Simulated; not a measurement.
# Cu4H4, r2SCAN +U: a self-consistent calculation at fixed positions

Program: an electronic-structure code (development build), plane waves with its own PAW datasets. The cell is strained, with displaced atoms. It was generated, and needn't be a real material.

## Input

Lengths are in Å, energies in eV and positions fractional. Keys for the starting density, mixing and convergence are left out.

```yaml
crystal:
  lattice:
    - [4.381553, 2.437418, 0.01099]
    - [-1.480924, 2.472762, -0.025437]
    - [0.029048, -0.030074, 4.637111]
  atoms:
    - { symbol: Cu, position: [0.16445, 0.472221, 0.979225] }
    - { symbol: Cu, position: [0.660154, 0.982638, 0.998973] }
    - { symbol: Cu, position: [0.354292, 0.020168, 0.423863] }
    - { symbol: Cu, position: [0.799019, 0.491703, 0.533021] }
    - { symbol: H, position: [0.148544, 0.490456, 0.350178] }
    - { symbol: H, position: [0.683768, 0.016637, 0.403244] }
    - { symbol: H, position: [0.350974, 0.023327, 0.935443] }
    - { symbol: H, position: [0.831321, 0.504034, 0.887167] }
kpoints:
  mp_grid: { grid: [4, 6, 4], shift: [0.5, 0.5, 0.0] }
magnetization:
  spin_polarized: false
scf:
  occupations: { method: fermi_dirac }
  lower_state_search: "off"
hamiltonian:
  pseudopotentials: { kind: paw }
  xc: r2scan
  hubbard:
    projectors: all-electron-ortho-atomic
    sites: [{ species: Cu, l: d, u_eff: 5.1 }]
basis:
  ecutwfc: 500
```

## Result

- Free energy: -26585.7134 eV per cell, -3323.2142 eV per atom (its zero depends on the PAW datasets)
- Energy extrapolated to zero smearing: -26585.7131 eV per cell
- Valence electrons: 80
- k-points at the start of the run: 48
- Spin: not polarised

Electrons near each atom are the smooth valence density's integral over a sphere (radii in Å: Cu 1.40, H 0.66). The spheres may overlap, only waves up to 11 Å⁻¹ are summed, and the values aren't ionic charges.

| Atom | Electrons |
|---|---|
| Cu 1 | 18.73 |
| Cu 2 | 18.76 |
| Cu 3 | 18.67 |
| Cu 4 | 18.80 |
| H 5 | 0.70 |
| H 6 | 0.76 |
| H 7 | 0.74 |
| H 8 | 0.74 |

Eigenvalues of the Hubbard occupation matrices (for one spin):

- Cu 1 3d: 0.98 0.98 0.98 0.99 0.99
- Cu 2 3d: 0.98 0.98 0.99 0.99 0.99
- Cu 3 3d: 0.98 0.98 0.99 0.99 0.99
- Cu 4 3d: 0.98 0.98 0.99 0.99 0.99

Long-wave Fourier components of the smooth valence density, as the integral over the cell of the density times exp(-iG·r), in electrons:

| h k l | d, Å | Re | Im |
|---|---|---|---|
| 1 0 0 | 5.011 | -5.57 | 2.63 |
| 0 0 1 | 4.636 | 2.34 | -2.27 |
| 1 0 1 | 3.410 | -4.12 | 2.22 |
| 1 0 -1 | 3.397 | 10.5 | -10.0 |
| 0 1 0 | 2.881 | 0.04 | -3.71 |
| 1 -1 0 | 2.533 | -23.3 | 0.41 |
| 2 0 0 | 2.506 | -27.4 | -3.14 |
| 0 1 -1 | 2.466 | 1.85 | 11.7 |
| 1 1 0 | 2.464 | -30.7 | -1.74 |
| 0 1 1 | 2.428 | 1.08 | -8.96 |
| 0 0 2 | 2.318 | 44.4 | 10.7 |
| 1 -1 1 | 2.239 | -3.04 | 43.7 |
| 2 0 1 | 2.208 | 6.02 | -39.3 |
| 1 -1 -1 | 2.207 | 3.01 | 40.3 |

This state isn't known to be the ground state.
